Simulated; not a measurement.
# C4Hf3Ca, PBE: a self-consistent calculation at fixed positions

Program: an electronic-structure code (development build), plane waves with its own PAW datasets. The cell is a crystal's, with a point defect. It was generated, and needn't be a real material.

## Input

Lengths are in Å, energies in eV and positions fractional. Keys for the starting density, mixing and convergence are left out.

```yaml
crystal:
  lattice:
    - [-4.762922, 0.001378, -0.018846]
    - [0.018846, -0.009115, 4.7897]
    - [2.389506, 4.782795, 2.395158]
  atoms:
    - { symbol: C, position: [0.008444, 0.992373, 0.004507] }
    - { symbol: C, position: [0.512448, 0.498276, 0.994819] }
    - { symbol: C, position: [0.751238, 0.751459, 0.494623] }
    - { symbol: C, position: [0.255367, 0.24177, 0.498209] }
    - { symbol: Hf, position: [0.746189, 0.249584, 0.508369] }
    - { symbol: Hf, position: [0.235595, 0.758676, 0.493365] }
    - { symbol: Hf, position: [0.009001, 0.49463, 0.005198] }
    - { symbol: Ca, position: [0.505208, 0.013491, 0.007002] }
kpoints:
  mp_grid: { grid: [4, 4, 4], shift: [0.5, 0.5, 0.5] }
magnetization:
  spin_polarized: false
scf:
  occupations: { method: cold, width: 0.088 }
  lower_state_search: "off"
hamiltonian:
  pseudopotentials: { kind: paw }
  xc: pbe
basis:
  ecutwfc: 420
```

## Result

- Free energy: -49986.7001 eV per cell, -6248.3375 eV per atom (its zero depends on the PAW datasets)
- Energy extrapolated to zero smearing: -49986.7001 eV per cell
- Valence electrons: 104
- k-points at the start of the run: 32
- Spin: not polarised

Electrons near each atom are the smooth valence density's integral over a sphere (radii in Å: C 1.06, Hf 1.40, Ca 1.40). The spheres may overlap, only waves up to 11 Å⁻¹ are summed, and the values aren't ionic charges.

| Atom | Electrons |
|---|---|
| C 1 | 3.71 |
| C 2 | 3.67 |
| C 3 | 3.73 |
| C 4 | 3.74 |
| Hf 5 | 24.04 |
| Hf 6 | 24.07 |
| Hf 7 | 24.05 |
| Ca 8 | 9.03 |

Long-wave Fourier components of the smooth valence density, as its integral over the cell times exp(-iG·r), in electrons:

| h k l | d, Å | Re | Im |
|---|---|---|---|
| 0 0 1 | 4.788 | -13.9 | -0.95 |
| 0 1 0 | 4.290 | -12.1 | -1.23 |
| 0 1 1 | 4.277 | -12.9 | -1.07 |
| 1 0 0 | 4.265 | 14.8 | -0.78 |
| 1 0 -1 | 4.263 | 14.1 | -0.26 |
| 1 -1 -1 | 3.391 | 12.3 | 3.63 |
| 1 1 0 | 3.364 | 12.3 | 2.13 |
| 1 -1 0 | 2.771 | -45.6 | -2.15 |
| 1 -1 -2 | 2.763 | -45.6 | -4.26 |
| 1 1 -1 | 2.756 | -45.7 | -1.25 |
| 1 1 1 | 2.750 | -45.5 | 0.86 |
| 0 1 -1 | 2.661 | -13.4 | -1.02 |
| 1 0 1 | 2.652 | 8.31 | -1.24 |
| 0 1 2 | 2.651 | -12.9 | -0.47 |

This state isn't known to be the ground state.
